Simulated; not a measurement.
# Pb2Ga4Pt8, a composed functional: a self-consistent calculation at fixed positions

Program: an electronic-structure code (development build), plane waves with its own PAW datasets. The cell is a known structure type with other elements put in, at an estimated volume. It was generated, and needn't be a real material.

## Input

Lengths are in Å, energies in eV and positions fractional. Keys for the starting density, mixing and convergence are left out.

```yaml
crystal:
  lattice:
    - [-9.312484, 0.0, 0.0]
    - [0.0, 0.0, 5.66894]
    - [0.0, 5.11725, 2.83447]
  atoms:
    - { symbol: Pb, position: [0.75, 0.9697, 0.0564] }
    - { symbol: Pb, position: [0.25, 0.0261, 0.9436] }
    - { symbol: Ga, position: [0.9476, 0.2871, 0.3452] }
    - { symbol: Ga, position: [0.0524, 0.6323, 0.6548] }
    - { symbol: Ga, position: [0.5524, 0.2871, 0.3452] }
    - { symbol: Ga, position: [0.4476, 0.6323, 0.6548] }
    - { symbol: Pt, position: [0.9405, 0.631, 0.3652] }
    - { symbol: Pt, position: [0.0595, 0.9962, 0.6348] }
    - { symbol: Pt, position: [0.5595, 0.631, 0.3652] }
    - { symbol: Pt, position: [0.4405, 0.9962, 0.6348] }
    - { symbol: Pt, position: [0.0, 0.3257, 0.0] }
    - { symbol: Pt, position: [0.5, 0.3257, 0.0] }
    - { symbol: Pt, position: [0.75, 0.1309, 0.3812] }
    - { symbol: Pt, position: [0.25, 0.5121, 0.6188] }
kpoints:
  mp_grid: { grid: [2, 4, 4], shift: [0.5, 0.0, 0.5] }
magnetization:
  spin_polarized: false
scf:
  occupations: { method: fermi_dirac }
  lower_state_search: "off"
hamiltonian:
  pseudopotentials: { kind: paw }
  xc:
    exchange: { pbe: { weight: 1.0, kappa: 1.065, mu: 0.1961 } }
    correlation: { pbe: { weight: 1.0, beta: 0.0893 } }
basis:
  ecutwfc: 420
```

## Result

- Free energy: -138592.6813 eV per cell, -9899.4772 eV per atom (its zero depends on the PAW datasets)
- Energy extrapolated to zero smearing: -138592.6027 eV per cell
- Valence electrons: 224
- k-points at the start of the run: 6
- Spin: not polarised

Electrons near each atom are the smooth valence density's integral over a sphere (radii in Å: Pb 1.40, Ga 1.40, Pt 1.40). The spheres may overlap, only waves up to 11 Å⁻¹ are summed, and the values aren't ionic charges.

| Atom | Electrons |
|---|---|
| Pb 1 | 12.26 |
| Pb 2 | 12.26 |
| Ga 3 | 15.71 |
| Ga 4 | 15.71 |
| Ga 5 | 15.71 |
| Ga 6 | 15.71 |
| Pt 7 | 17.71 |
| Pt 8 | 17.71 |
| Pt 9 | 17.71 |
| Pt 10 | 17.71 |
| Pt 11 | 17.71 |
| Pt 12 | 17.71 |
| Pt 13 | 17.76 |
| Pt 14 | 17.76 |

Long-wave Fourier components of the smooth valence density, as its integral over the cell times exp(-iG·r), in electrons:

| h k l | d, Å | Re | Im |
|---|---|---|---|
| 0 0 1 | 5.117 | -36.5 | 0.00 |
| 0 1 0 | 4.959 | -7.90 | -18.5 |
| 0 1 1 | 4.959 | -7.90 | -18.5 |
| 2 0 0 | 4.656 | 56.1 | 0.00 |
| 1 0 1 | 4.485 | 53.3 | 0.00 |
| 1 0 -1 | 4.485 | -53.3 | 0.00 |
| 1 1 0 | 4.377 | 12.4 | 9.28 |
| 1 -1 0 | 4.377 | -12.4 | 9.28 |
| 1 1 1 | 4.377 | -12.4 | -9.28 |
| 1 -1 -1 | 4.377 | 12.4 | -9.28 |
| 2 0 1 | 3.444 | -14.7 | 0.00 |
| 2 0 -1 | 3.444 | -14.7 | 0.00 |
| 2 1 0 | 3.394 | -31.9 | -3.83 |
| 2 1 1 | 3.394 | -31.9 | -3.83 |

This state isn't known to be the ground state.
